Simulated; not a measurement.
# F6CuSn, a composed functional: a self-consistent calculation at fixed positions

Program: an electronic-structure code (development build), plane waves with its own PAW datasets. The cell is strained, with displaced atoms. It was generated, and needn't be a real material.

## Input

Lengths are in Å, energies in eV and positions fractional. Keys for the starting density, mixing and convergence are left out.

```yaml
crystal:
  lattice:
    - [2.524832, 4.561434, 0.023941]
    - [-2.569363, 4.587144, 0.095231]
    - [-2.618537, 1.5994, 4.505704]
  atoms:
    - { symbol: F, position: [0.433568, 0.548539, 0.25334] }
    - { symbol: F, position: [0.991451, 0.185174, 0.247453] }
    - { symbol: F, position: [0.814806, 0.787836, 0.258847] }
    - { symbol: F, position: [0.577587, 0.451908, 0.746833] }
    - { symbol: F, position: [0.960873, 0.832487, 0.771625] }
    - { symbol: F, position: [0.189548, 0.22629, 0.757775] }
    - { symbol: Cu, position: [0.516116, 0.988776, 0.521304] }
    - { symbol: Sn, position: [0.006302, 0.982825, 0.007659] }
kpoints:
  mp_grid: { grid: [4, 5, 4], shift: [0.0, 0.0, 0.5] }
magnetization:
  spin_polarized: false
scf:
  occupations: { method: fermi_dirac, width: 0.0626 }
  lower_state_search: "off"
hamiltonian:
  pseudopotentials: { kind: paw }
  xc:
    exchange: { pbe: { weight: 1.0, kappa: 1.254, mu: 0.2364 } }
    correlation: pbe
basis:
  ecutwfc: 420
```

## Result

- Free energy: -17549.1905 eV per cell, -2193.6488 eV per atom (its zero depends on the PAW datasets)
- Energy extrapolated to zero smearing: -17549.1228 eV per cell
- Valence electrons: 75
- k-points at the start of the run: 40
- Spin: not polarised

Electrons near each atom are the smooth valence density's integral over a sphere (radii in Å: F 0.96, Cu 1.40, Sn 1.40). The spheres may overlap, only waves up to 11 Å⁻¹ are summed, and the values aren't ionic charges.

| Atom | Electrons |
|---|---|
| F 1 | 6.73 |
| F 2 | 6.67 |
| F 3 | 6.77 |
| F 4 | 6.71 |
| F 5 | 6.76 |
| F 6 | 6.71 |
| Cu 7 | 17.67 |
| Sn 8 | 13.25 |

Long-wave Fourier components of the smooth valence density, as its integral over the cell times exp(-iG·r), in electrons:

| h k l | d, Å | Re | Im |
|---|---|---|---|
| 0 0 1 | 4.448 | -5.25 | 1.62 |
| 1 1 0 | 4.291 | 0.35 | 1.74 |
| 0 1 1 | 4.285 | -0.54 | 1.64 |
| 1 0 0 | 4.191 | -0.17 | 3.42 |
| 1 1 1 | 3.820 | 22.1 | -3.56 |
| 1 0 -1 | 3.711 | 21.1 | 0.43 |
| 0 1 0 | 3.649 | 20.7 | 1.68 |
| 0 1 2 | 2.723 | 22.7 | -1.31 |
| 1 1 -1 | 2.661 | 23.1 | 3.84 |
| 1 0 1 | 2.650 | 25.3 | -4.29 |
| 1 2 1 | 2.627 | 7.35 | 0.82 |
| 2 1 0 | 2.605 | 6.51 | 0.26 |
| 1 -1 -1 | 2.546 | 7.58 | -2.89 |
| 1 1 2 | 2.332 | -12.0 | 2.75 |

This state isn't known to be the ground state.
